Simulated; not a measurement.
# Fe2V2O8, a composed functional: a self-consistent calculation at fixed positions

Program: an electronic-structure code (development build), plane waves with its own PAW datasets. The cell matches entry 1544379 of the Crystallography Open Database, at 1.024 times its volume per atom.

## Input

Lengths are in Å, energies in eV and positions fractional. Keys for the starting density, mixing and convergence are left out.

```yaml
crystal:
  lattice:
    - [2.83700442, 4.16971704, 0.0]
    - [2.83700442, -4.16971704, 0.0]
    - [0.0, 0.0, -6.161326]
  atoms:
    - { symbol: Fe, position: [0.0, 0.0, 0.0] }
    - { symbol: Fe, position: [0.0, 0.0, 0.5] }
    - { symbol: V, position: [0.3599, 0.6401, 0.75] }
    - { symbol: V, position: [0.6401, 0.3599, 0.25] }
    - { symbol: O, position: [0.2413, 0.7587, 0.9676] }
    - { symbol: O, position: [0.7587, 0.2413, 0.4676] }
    - { symbol: O, position: [0.7587, 0.2413, 0.0324] }
    - { symbol: O, position: [0.2413, 0.7587, 0.5324] }
    - { symbol: O, position: [0.2154, 0.2552, 0.75] }
    - { symbol: O, position: [0.7846, 0.7448, 0.25] }
    - { symbol: O, position: [0.2552, 0.2154, 0.25] }
    - { symbol: O, position: [0.7448, 0.7846, 0.75] }
kpoints:
  mp_grid: { grid: [4, 4, 3], shift: [0.0, 0.0, 0.0] }
magnetization:
  spin_polarized: false
scf:
  occupations: { method: tetrahedron }
  lower_state_search: "off"
hamiltonian:
  pseudopotentials: { kind: paw }
  xc:
    exchange: { pbe: { weight: 1.0, kappa: 1.187, mu: 0.1548 } }
    correlation: pbesol
basis:
  ecutwfc: 420
```

## Result

- Free energy: -19233.7433 eV per cell, -1602.8119 eV per atom (its zero depends on the PAW datasets)
- Valence electrons: 106
- k-points at the start of the run: 14
- Spin: not polarised

Electrons near each atom are the smooth valence density's integral over a sphere (radii in Å: Fe 1.40, V 1.40, O 0.95). The spheres may overlap, only waves up to 11 Å⁻¹ are summed, and the values aren't ionic charges.

| Atom | Electrons |
|---|---|
| Fe 1 | 15.85 |
| Fe 2 | 15.85 |
| V 3 | 14.54 |
| V 4 | 14.54 |
| O 5 | 5.67 |
| O 6 | 5.67 |
| O 7 | 5.67 |
| O 8 | 5.67 |
| O 9 | 5.64 |
| O 10 | 5.64 |
| O 11 | 5.64 |
| O 12 | 5.64 |

Long-wave Fourier components of the smooth valence density, as its integral over the cell times exp(-iG·r), in electrons:

| h k l | d, Å | Re | Im |
|---|---|---|---|
| 0 1 0 | 4.691 | 17.0 | 0.00 |
| 1 0 0 | 4.691 | 17.0 | 0.00 |
| 1 -1 0 | 4.170 | 21.6 | 0.00 |
| 0 1 1 | 3.732 | -18.1 | 0.00 |
| 0 1 -1 | 3.732 | 18.1 | 0.00 |
| 1 0 1 | 3.732 | 18.1 | 0.00 |
| 1 0 -1 | 3.732 | -18.1 | 0.00 |
| 1 -1 1 | 3.453 | -21.8 | 0.00 |
| 1 -1 -1 | 3.453 | 21.8 | 0.00 |
| 0 0 2 | 3.081 | 4.54 | 0.00 |
| 1 1 0 | 2.837 | 37.7 | 0.00 |
| 0 1 2 | 2.575 | 29.2 | 0.00 |
| 0 1 -2 | 2.575 | 29.2 | 0.00 |
| 1 0 2 | 2.575 | 29.2 | 0.00 |

This state isn't known to be the ground state.
